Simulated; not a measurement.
# PtFO2H2, r2SCAN: a self-consistent calculation at fixed positions

Program: an electronic-structure code (development build), plane waves with its own PAW datasets. The system is an isolated atom, molecule or cluster in a periodic box.

## Input

Lengths are in Å, energies in eV and positions fractional. Keys for the starting density, mixing and convergence are left out.

```yaml
crystal:
  lattice:
    - [11.364904, 0.0, 0.0]
    - [0.0, 11.364904, 0.0]
    - [0.0, 0.0, 11.364904]
  atoms:
    - { symbol: Pt, position: [0.5, 0.5, 0.5] }
    - { symbol: F, position: [0.663024812, 0.5, 0.5] }
    - { symbol: O, position: [0.411207329, 0.653793417, 0.5] }
    - { symbol: H, position: [0.393169341, 0.685036129, 0.577431363] }
    - { symbol: O, position: [0.411207329, 0.346206583, 0.5] }
    - { symbol: H, position: [0.393169341, 0.314963871, 0.577431363] }
kpoints:
  mp_grid: { grid: [1, 1, 1], shift: [0.0, 0.0, 0.0] }
magnetization:
  spin_polarized: false
scf:
  occupations: { method: gaussian, width: 0.0308 }
  lower_state_search: "off"
hamiltonian:
  pseudopotentials: { kind: paw }
  xc: r2scan
total_charge: 1
basis:
  ecutwfc: 500
```

## Result

- Free energy: -14502.1217 eV per cell, -2417.0203 eV per atom (its zero depends on the PAW datasets)
- Energy extrapolated to zero smearing: -14502.1217 eV per cell
- Valence electrons: 38
- k-points at the start of the run: 1
- Spin: not polarised

Electrons near each atom are the smooth valence density's integral over a sphere (radii in Å: Pt 1.40, F 0.96, O 0.95, H 0.66). The spheres may overlap, only waves up to 11 Å⁻¹ are summed, and the values aren't ionic charges.

| Atom | Electrons |
|---|---|
| Pt 1 | 16.83 |
| F 2 | 6.62 |
| O 3 | 5.64 |
| H 4 | 1.02 |
| O 5 | 5.64 |
| H 6 | 1.02 |

Long-wave Fourier components of the smooth valence density, as its integral over the cell times exp(-iG·r), in electrons:

| h k l | d, Å | Re | Im |
|---|---|---|---|
| 0 0 1 | 11.365 | -36.7 | 0.60 |
| 0 1 0 | 11.365 | -31.0 | 0.00 |
| 1 0 0 | 11.365 | -31.5 | -1.27 |
| 0 1 1 | 8.036 | 30.0 | -0.28 |
| 0 1 -1 | 8.036 | 30.0 | 0.28 |
| 1 0 1 | 8.036 | 30.7 | 0.66 |
| 1 0 -1 | 8.036 | 30.1 | 1.62 |
| 1 1 0 | 8.036 | 25.7 | -1.90 |
| 1 -1 0 | 8.036 | 25.7 | -1.90 |
| 1 1 1 | 6.561 | -25.0 | 2.14 |
| 1 1 -1 | 6.561 | -24.7 | 1.68 |
| 1 -1 1 | 6.561 | -25.0 | 2.14 |
| 1 -1 -1 | 6.561 | -24.7 | 1.68 |
| 0 0 2 | 5.683 | 33.3 | -1.01 |

This state isn't known to be the ground state.
